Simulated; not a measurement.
# Tl4Se4, PBE: a self-consistent calculation at fixed positions

Program: an electronic-structure code (development build), plane waves with its own PAW datasets. The cell is a known structure type with other elements put in, then strained and with its atoms displaced. It was generated, and needn't be a real material.

## Input

Lengths are in Å, energies in eV and positions fractional. Keys for the starting density, mixing and convergence are left out.

```yaml
crystal:
  lattice:
    - [-3.937002, 3.999995, 3.504432]
    - [3.94546, -3.936452, 3.44136]
    - [3.920623, 3.920074, -3.431675]
  atoms:
    - { symbol: Tl, position: [0.750856, 0.210981, 0.546151] }
    - { symbol: Tl, position: [0.261814, 0.806053, 0.477443] }
    - { symbol: Tl, position: [0.187324, 0.190141, 0.980674] }
    - { symbol: Tl, position: [0.811808, 0.763207, 0.058419] }
    - { symbol: Se, position: [0.701607, 0.18382, 0.869475] }
    - { symbol: Se, position: [0.19697, 0.317768, 0.501378] }
    - { symbol: Se, position: [0.310857, 0.793048, 0.130954] }
    - { symbol: Se, position: [0.882738, 0.689977, 0.502788] }
kpoints:
  mp_grid: { grid: [4, 4, 3], shift: [0.5, 0.0, 0.0] }
magnetization:
  spin_polarized: false
scf:
  occupations: { method: cold, width: 0.0128 }
  lower_state_search: "off"
hamiltonian:
  pseudopotentials: { kind: paw }
  xc: pbe
basis:
  ecutwfc: 420
```

## Result

- Free energy: -67651.9412 eV per cell, -8456.4927 eV per atom (its zero depends on the PAW datasets)
- Energy extrapolated to zero smearing: -67651.9412 eV per cell
- Valence electrons: 116
- k-points at the start of the run: 24
- Spin: not polarised

Electrons near each atom are the smooth valence density's integral over a sphere (radii in Å: Tl 1.40, Se 1.40). The spheres may overlap, only waves up to 11 Å⁻¹ are summed, and the values aren't ionic charges.

| Atom | Electrons |
|---|---|
| Tl 1 | 11.44 |
| Tl 2 | 11.60 |
| Tl 3 | 11.21 |
| Tl 4 | 11.23 |
| Se 5 | 15.21 |
| Se 6 | 14.87 |
| Se 7 | 15.10 |
| Se 8 | 15.12 |

Long-wave Fourier components of the smooth valence density, as its integral over the cell times exp(-iG·r), in electrons:

| h k l | d, Å | Re | Im |
|---|---|---|---|
| 1 -1 0 | 5.593 | -12.4 | -3.56 |
| 0 0 1 | 5.569 | -9.20 | -0.65 |
| 1 0 0 | 5.269 | 12.7 | -3.46 |
| 0 1 0 | 5.213 | 9.01 | 1.27 |
| 1 0 -1 | 5.200 | 5.93 | 3.69 |
| 0 1 -1 | 5.175 | -12.0 | -1.30 |
| 1 -1 1 | 3.959 | 0.50 | 0.05 |
| 1 -1 -1 | 3.933 | 3.98 | 5.94 |
| 1 1 -1 | 3.472 | 18.6 | -8.94 |
| 2 -1 0 | 3.175 | 31.9 | -12.5 |
| 1 0 1 | 3.170 | -26.9 | 3.34 |
| 2 -1 -1 | 3.153 | -25.8 | 11.6 |
| 0 1 1 | 3.151 | 34.7 | 1.46 |
| 1 -2 0 | 3.138 | -35.7 | 4.97 |

This state isn't known to be the ground state.
